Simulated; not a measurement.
# PtGeTe6, HSE06: a self-consistent calculation at fixed positions

Program: an electronic-structure code (development build), plane waves with its own PAW datasets. The cell is a known structure type with other elements put in, at an estimated volume. It was generated, and needn't be a real material.

## Input

Lengths are in Å, energies in eV and positions fractional. Keys for the starting density, mixing and convergence are left out.

```yaml
crystal:
  lattice:
    - [6.899299, 0.0, 0.0]
    - [-3.449649, 5.974972, 0.0]
    - [0.0, -3.98331, 6.35195]
  atoms:
    - { symbol: Pt, position: [0.0, 0.0, 0.0] }
    - { symbol: Ge, position: [0.5, 0.0, 0.5] }
    - { symbol: Te, position: [0.236, 0.876, 0.751] }
    - { symbol: Te, position: [0.875, 0.111, 0.751] }
    - { symbol: Te, position: [0.64, 0.515, 0.751] }
    - { symbol: Te, position: [0.764, 0.124, 0.249] }
    - { symbol: Te, position: [0.125, 0.889, 0.249] }
    - { symbol: Te, position: [0.36, 0.485, 0.249] }
kpoints:
  mp_grid: { grid: [2, 2, 2], shift: [0, 0, 0] }
magnetization:
  spin_polarized: false
scf:
  occupations: { method: cold, width: 0.0191 }
hamiltonian:
  pseudopotentials: { kind: paw }
  xc: hse06
basis:
  ecutwfc: 420
```

## Result

The hybrid ran on the mesh above. Its free energy and density were then corrected to a 3×4×3 mesh, by adding the change that a PBE run showed between the two meshes.

- Free energy: -58723.7365 eV per cell, -7340.4671 eV per atom (its zero depends on the PAW datasets)
- Valence electrons: 128
- k-points at the start of the run: 4
- Spin: not polarised

Electrons near each atom are the smooth valence density's integral over a sphere (radii in Å: Pt 1.40, Ge 1.40, Te 1.40). The spheres may overlap, only waves up to 11 Å⁻¹ are summed, and the values aren't ionic charges.

| Atom | Electrons |
|---|---|
| Pt 1 | 17.31 |
| Ge 2 | 12.86 |
| Te 3 | 13.99 |
| Te 4 | 13.99 |
| Te 5 | 13.99 |
| Te 6 | 13.99 |
| Te 7 | 13.99 |
| Te 8 | 13.99 |

Long-wave Fourier components of the smooth valence density, as its integral over the cell times exp(-iG·r), in electrons:

| h k l | d, Å | Re | Im |
|---|---|---|---|
| 0 0 1 | 6.352 | 3.84 | 0.00 |
| 1 0 0 | 5.701 | 7.37 | 0.00 |
| 0 1 -1 | 5.701 | 7.37 | 0.00 |
| 1 -1 0 | 5.701 | 7.37 | 0.00 |
| 0 1 0 | 5.062 | 39.0 | 0.00 |
| 1 0 -1 | 5.062 | 39.0 | 0.00 |
| 1 -1 1 | 5.062 | 39.0 | 0.00 |
| 0 1 -2 | 3.725 | 12.8 | 0.00 |
| 1 0 1 | 3.725 | 12.8 | 0.00 |
| 1 -1 -1 | 3.725 | 12.8 | 0.00 |
| 1 1 -1 | 3.450 | -6.12 | 0.00 |
| 1 -2 1 | 3.450 | -6.11 | 0.00 |
| 2 -1 0 | 3.450 | -6.11 | 0.00 |
| 0 1 1 | 3.213 | -1.37 | 0.00 |

This state isn't known to be the ground state.
